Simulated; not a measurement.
# Ag3Ca3As3, PBEsol: a self-consistent calculation at fixed positions

Program: an electronic-structure code (development build), plane waves with its own PAW datasets. The cell matches entry 7209305 of the Crystallography Open Database, at 1.015 times its volume per atom.

## Input

Lengths are in Å, energies in eV and positions fractional. Keys for the starting density, mixing and convergence are left out.

```yaml
crystal:
  lattice:
    - [7.239669, 0.0, 0.0]
    - [-3.619834, 6.26974, 0.0]
    - [0.0, 0.0, 4.291142]
  atoms:
    - { symbol: Ag, position: [0.2492, 0.0, 0.0] }
    - { symbol: Ag, position: [0.7508, 0.7508, 0.0] }
    - { symbol: Ag, position: [0.0, 0.2492, 0.0] }
    - { symbol: Ca, position: [0.5854, 0.0, 0.5] }
    - { symbol: Ca, position: [0.4146, 0.4146, 0.5] }
    - { symbol: Ca, position: [0.0, 0.5854, 0.5] }
    - { symbol: As, position: [0.3333, 0.6667, 0.0] }
    - { symbol: As, position: [0.6667, 0.3333, 0.0] }
    - { symbol: As, position: [0.0, 0.0, 0.5] }
kpoints:
  mp_grid: { grid: [3, 3, 4], shift: [0.0, 0.0, 0.5] }
magnetization:
  spin_polarized: false
scf:
  occupations: { method: cold, width: 0.1778 }
  lower_state_search: "off"
hamiltonian:
  pseudopotentials: { kind: paw }
  xc: pbesol
basis:
  ecutwfc: 420
```

## Result

- Free energy: -42394.2912 eV per cell, -4710.4768 eV per atom (its zero depends on the PAW datasets)
- Energy extrapolated to zero smearing: -42394.2912 eV per cell
- Valence electrons: 132
- k-points at the start of the run: 8
- Spin: not polarised

Electrons near each atom are the smooth valence density's integral over a sphere (radii in Å: Ag 1.40, Ca 1.40, As 1.40). The spheres may overlap, only waves up to 11 Å⁻¹ are summed, and the values aren't ionic charges.

| Atom | Electrons |
|---|---|
| Ag 1 | 18.05 |
| Ag 2 | 18.05 |
| Ag 3 | 18.05 |
| Ca 4 | 8.46 |
| Ca 5 | 8.46 |
| Ca 6 | 8.46 |
| As 7 | 14.11 |
| As 8 | 14.11 |
| As 9 | 14.07 |

Long-wave Fourier components of the smooth valence density, as its integral over the cell times exp(-iG·r), in electrons:

| h k l | d, Å | Re | Im |
|---|---|---|---|
| 0 1 0 | 6.270 | 11.2 | 0.00 |
| 1 0 0 | 6.270 | 11.2 | 0.00 |
| 1 -1 0 | 6.270 | 11.2 | 0.00 |
| 0 0 1 | 4.291 | 36.8 | 0.00 |
| 1 1 0 | 3.620 | 11.8 | -16.0 |
| 1 -2 0 | 3.620 | 11.8 | -16.0 |
| 2 -1 0 | 3.620 | 11.8 | 16.0 |
| 0 1 1 | 3.541 | -3.56 | 0.00 |
| 0 1 -1 | 3.541 | -3.56 | 0.00 |
| 1 0 1 | 3.541 | -3.56 | 0.00 |
| 1 0 -1 | 3.541 | -3.56 | 0.00 |
| 1 -1 1 | 3.541 | -3.57 | 0.00 |
| 1 -1 -1 | 3.541 | -3.57 | 0.00 |
| 0 2 0 | 3.135 | -1.80 | 0.00 |

This state isn't known to be the ground state.
